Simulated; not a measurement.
# S4Cu2Sc2, PBE: a self-consistent calculation at fixed positions

Program: an electronic-structure code (development build), plane waves with its own PAW datasets. The cell is strained, with displaced atoms. It was generated, and needn't be a real material.

## Input

Lengths are in Å, energies in eV and positions fractional. Keys for the starting density, mixing and convergence are left out.

```yaml
crystal:
  lattice:
    - [5.71511, 2.842503, -0.003841]
    - [-2.145942, 3.259763, -0.05724]
    - [1.828196, 2.968351, 6.139291]
  atoms:
    - { symbol: S, position: [0.297836, 0.619686, 0.762216] }
    - { symbol: S, position: [0.788638, 0.131904, 0.759119] }
    - { symbol: S, position: [0.209755, 0.875856, 0.233746] }
    - { symbol: S, position: [0.695777, 0.348089, 0.261039] }
    - { symbol: Cu, position: [0.443482, 0.827512, 0.402856] }
    - { symbol: Cu, position: [0.987241, 0.315569, 0.407289] }
    - { symbol: Sc, position: [0.031518, 0.034383, 0.968702] }
    - { symbol: Sc, position: [0.497058, 0.491698, 0.002023] }
kpoints:
  mp_grid: { grid: [3, 5, 3], shift: [0.0, 0.0, 0.0] }
magnetization:
  spin_polarized: false
scf:
  occupations: { method: gaussian, width: 0.031 }
  lower_state_search: "off"
hamiltonian:
  pseudopotentials: { kind: paw }
  xc: pbe
basis:
  ecutwfc: 420
```

## Result

- Free energy: -21139.7197 eV per cell, -2642.4650 eV per atom (its zero depends on the PAW datasets)
- Energy extrapolated to zero smearing: -21139.7197 eV per cell
- Valence electrons: 84
- k-points at the start of the run: 23
- Spin: not polarised

Electrons near each atom are the smooth valence density's integral over a sphere (radii in Å: S 1.32, Cu 1.40, Sc 1.40). The spheres may overlap, only waves up to 11 Å⁻¹ are summed, and the values aren't ionic charges.

| Atom | Electrons |
|---|---|
| S 1 | 5.49 |
| S 2 | 5.45 |
| S 3 | 5.56 |
| S 4 | 5.44 |
| Cu 5 | 18.76 |
| Cu 6 | 18.68 |
| Sc 7 | 9.51 |
| Sc 8 | 9.53 |

Long-wave Fourier components of the smooth valence density, as the integral over the cell of the density times exp(-iG·r), in electrons:

| h k l | d, Å | Re | Im |
|---|---|---|---|
| 0 0 1 | 6.168 | -10.0 | -18.0 |
| 1 0 0 | 5.645 | 0.17 | -6.57 |
| 1 0 1 | 5.628 | -3.81 | 2.82 |
| 0 1 0 | 3.727 | 1.14 | -3.13 |
| 0 1 1 | 3.664 | -0.63 | -0.73 |
| 1 -1 0 | 3.497 | -11.7 | 24.0 |
| 1 0 -1 | 3.455 | 1.12 | -0.14 |
| 1 0 2 | 3.443 | 4.39 | 0.18 |
| 2 0 1 | 3.168 | -8.38 | -25.6 |
| 1 1 1 | 3.141 | -2.27 | 26.4 |
| 0 0 2 | 3.084 | 12.3 | 30.3 |
| 1 -1 1 | 3.075 | 30.4 | -7.13 |
| 1 -1 -1 | 3.010 | 23.4 | -29.9 |
| 0 1 -1 | 2.862 | -0.86 | -0.75 |

This state isn't known to be the ground state.
